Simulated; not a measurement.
# SbEr, a composed functional: a self-consistent calculation at fixed positions

Program: an electronic-structure code (development build), plane waves with its own PAW datasets. The cell is a known structure type with other elements put in, at an estimated volume. It was generated, and needn't be a real material.

## Input

Lengths are in Å, energies in eV and positions fractional. Keys for the starting density, mixing and convergence are left out.

```yaml
crystal:
  lattice:
    - [3.713622, 0.0, 0.0]
    - [0.0, 3.713622, 0.0]
    - [0.0, 0.0, 3.713622]
  atoms:
    - { symbol: Sb, position: [0.5, 0.5, 0.5] }
    - { symbol: Er, position: [0.0, 0.0, 0.0] }
kpoints:
  mp_grid: { grid: [3, 3, 3], shift: [0, 0, 0] }
magnetization:
  spin_polarized: false
scf:
  occupations: { method: cold, width: 0.0465 }
hamiltonian:
  pseudopotentials: { kind: paw }
  xc:
    exchange: pbe
    correlation: pbe
    exx: { coeff: 0.395, omega: 0.321 }
basis:
  ecutwfc: 420
```

## Result

The hybrid ran on the mesh above. Its free energy and density were then corrected to a 5×5×5 mesh, by adding the change that a PBE run showed between the two meshes.

- Free energy: -18576.6917 eV per cell, -9288.3458 eV per atom (its zero depends on the PAW datasets)
- Valence electrons: 37
- Spin: not polarised

Electrons near each atom are the smooth valence density's integral over a sphere (radii in Å: Sb 1.40, Er 1.40). The spheres may overlap, only waves up to 11 Å⁻¹ are summed, and the values aren't ionic charges.

| Atom | Electrons |
|---|---|
| Sb 1 | 13.29 |
| Er 2 | 20.11 |

Long-wave Fourier components of the smooth valence density, as the integral over the cell of the density times exp(-iG·r), in electrons:

| h k l | d, Å | Re | Im |
|---|---|---|---|
| 0 0 1 | 3.714 | 5.98 | 0.00 |
| 0 1 0 | 3.714 | 5.98 | 0.00 |
| 1 0 0 | 3.714 | 5.97 | 0.00 |
| 0 1 1 | 2.626 | 21.2 | 0.00 |
| 0 1 -1 | 2.626 | 21.3 | 0.00 |
| 1 0 1 | 2.626 | 21.3 | 0.00 |
| 1 0 -1 | 2.626 | 21.3 | 0.00 |
| 1 1 0 | 2.626 | 21.3 | 0.00 |
| 1 -1 0 | 2.626 | 21.3 | 0.00 |
| 1 1 1 | 2.144 | 5.03 | 0.00 |
| 1 1 -1 | 2.144 | 5.03 | 0.00 |
| 1 -1 1 | 2.144 | 5.03 | 0.00 |
| 1 -1 -1 | 2.144 | 5.03 | 0.00 |
| 0 0 2 | 1.857 | 14.7 | 0.00 |

A later search on this cell and these settings reached a lower state, so the state above isn't the ground state. Spin polarisation was switched off, and a magnetic state may lie much lower.
